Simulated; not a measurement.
# TmIn, HSE06: a self-consistent calculation at fixed positions

Program: an electronic-structure code (development build), plane waves with its own PAW datasets. The cell matches entry 2310953 of the Crystallography Open Database, at 1.013 times its volume per atom.

## Input

Lengths are in Å, energies in eV and positions fractional. Keys for the starting density, mixing and convergence are left out.

```yaml
crystal:
  lattice:
    - [3.75515, 0.0, 0.0]
    - [0.0, 3.75515, 0.0]
    - [0.0, 0.0, 3.75515]
  atoms:
    - { symbol: Tm, position: [0.5, 0.5, 0.5] }
    - { symbol: In, position: [0.0, 0.0, 0.0] }
kpoints:
  mp_grid: { grid: [3, 3, 3], shift: [0, 0, 0] }
magnetization:
  spin_polarized: false
scf:
  occupations: { method: fermi_dirac, width: 0.0197 }
hamiltonian:
  pseudopotentials: { kind: paw }
  xc: hse06
basis:
  ecutwfc: 420
```

## Result

The hybrid ran on the mesh above. Its free energy and density were then corrected to a 5×5×5 mesh, by adding the change that a PBE run showed between the two meshes.

- Free energy: -18511.9108 eV per cell, -9255.9554 eV per atom (its zero depends on the PAW datasets)
- Valence electrons: 36
- k-points at the start of the run: 4
- Spin: not polarised

Electrons near each atom are the smooth valence density's integral over a sphere (radii in Å: Tm 1.40, In 1.40). The spheres may overlap, only waves up to 11 Å⁻¹ are summed, and the values aren't ionic charges.

| Atom | Electrons |
|---|---|
| Tm 1 | 20.75 |
| In 2 | 11.54 |

Long-wave Fourier components of the smooth valence density, as its integral over the cell times exp(-iG·r), in electrons:

| h k l | d, Å | Re | Im |
|---|---|---|---|
| 0 0 1 | 3.755 | -8.50 | 0.00 |
| 0 1 0 | 3.755 | -8.50 | 0.00 |
| 1 0 0 | 3.755 | -8.50 | 0.00 |
| 0 1 1 | 2.655 | 21.2 | 0.00 |
| 0 1 -1 | 2.655 | 21.2 | 0.00 |
| 1 0 1 | 2.655 | 21.2 | 0.00 |
| 1 0 -1 | 2.655 | 21.2 | 0.00 |
| 1 1 0 | 2.655 | 21.2 | 0.00 |
| 1 -1 0 | 2.655 | 21.2 | 0.00 |
| 1 1 1 | 2.168 | -7.37 | 0.00 |
| 1 1 -1 | 2.168 | -7.37 | 0.00 |
| 1 -1 1 | 2.168 | -7.37 | 0.00 |
| 1 -1 -1 | 2.168 | -7.37 | 0.00 |
| 0 0 2 | 1.878 | 15.3 | 0.00 |

A later search on this cell and these settings reached a state 167 meV per atom lower, so the state above isn't the ground state.
